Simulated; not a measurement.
# P2Zn4, r2SCAN: a self-consistent calculation at fixed positions

Program: an electronic-structure code (development build), plane waves with its own PAW datasets. The cell is a known structure type with other elements put in, at an estimated volume. It was generated, and needn't be a real material.

## Input

Lengths are in Å, energies in eV and positions fractional. Keys for the starting density, mixing and convergence are left out.

```yaml
crystal:
  lattice:
    - [3.392639, 0.0, 0.0]
    - [0.765918, 5.302, 0.0]
    - [1.553959, 0.682863, 5.322617]
  atoms:
    - { symbol: P, position: [0.607, 0.1395, 0.9628] }
    - { symbol: P, position: [0.393, 0.8605, 0.0372] }
    - { symbol: Zn, position: [0.44239, 0.22834, 0.66245] }
    - { symbol: Zn, position: [0.55761, 0.77166, 0.33755] }
    - { symbol: Zn, position: [0.18239, 0.3085, 0.19424] }
    - { symbol: Zn, position: [0.81761, 0.6915, 0.80576] }
kpoints:
  mp_grid: { grid: [6, 4, 4], shift: [0.0, 0.0, 0.0] }
magnetization:
  spin_polarized: false
scf:
  occupations: { method: fermi_dirac, width: 0.0256 }
  lower_state_search: "off"
hamiltonian:
  pseudopotentials: { kind: paw }
  xc: r2scan
basis:
  ecutwfc: 500
```

## Result

- Free energy: -14809.6813 eV per cell, -2468.2802 eV per atom (its zero depends on the PAW datasets)
- Energy extrapolated to zero smearing: -14809.6793 eV per cell
- Valence electrons: 58
- k-points at the start of the run: 52
- Spin: not polarised

Electrons near each atom are the smooth valence density's integral over a sphere (radii in Å: P 1.39, Zn 1.40). The spheres may overlap, only waves up to 11 Å⁻¹ are summed, and the values aren't ionic charges.

| Atom | Electrons |
|---|---|
| P 1 | 6.59 |
| P 2 | 6.59 |
| Zn 3 | 11.69 |
| Zn 4 | 11.69 |
| Zn 5 | 11.68 |
| Zn 6 | 11.68 |

Long-wave Fourier components of the smooth valence density, as its integral over the cell times exp(-iG·r), in electrons:

| h k l | d, Å | Re | Im |
|---|---|---|---|
| 0 0 1 | 5.323 | 3.33 | 0.00 |
| 0 1 0 | 5.259 | -0.02 | 0.00 |
| 0 1 1 | 4.004 | 0.33 | 0.00 |
| 0 1 -1 | 3.523 | -0.76 | 0.00 |
| 1 0 0 | 3.241 | -12.7 | 0.00 |
| 1 0 1 | 3.159 | -2.50 | 0.00 |
| 1 1 1 | 2.947 | -16.0 | 0.00 |
| 1 1 0 | 2.897 | -24.5 | 0.00 |
| 0 0 2 | 2.661 | -16.5 | 0.00 |
| 1 -1 0 | 2.640 | 11.8 | 0.00 |
| 0 2 0 | 2.629 | -27.2 | 0.00 |
| 1 -1 1 | 2.519 | 22.5 | 0.00 |
| 0 1 2 | 2.506 | -17.0 | 0.00 |
| 1 0 -1 | 2.494 | 16.2 | 0.00 |

This state isn't known to be the ground state.
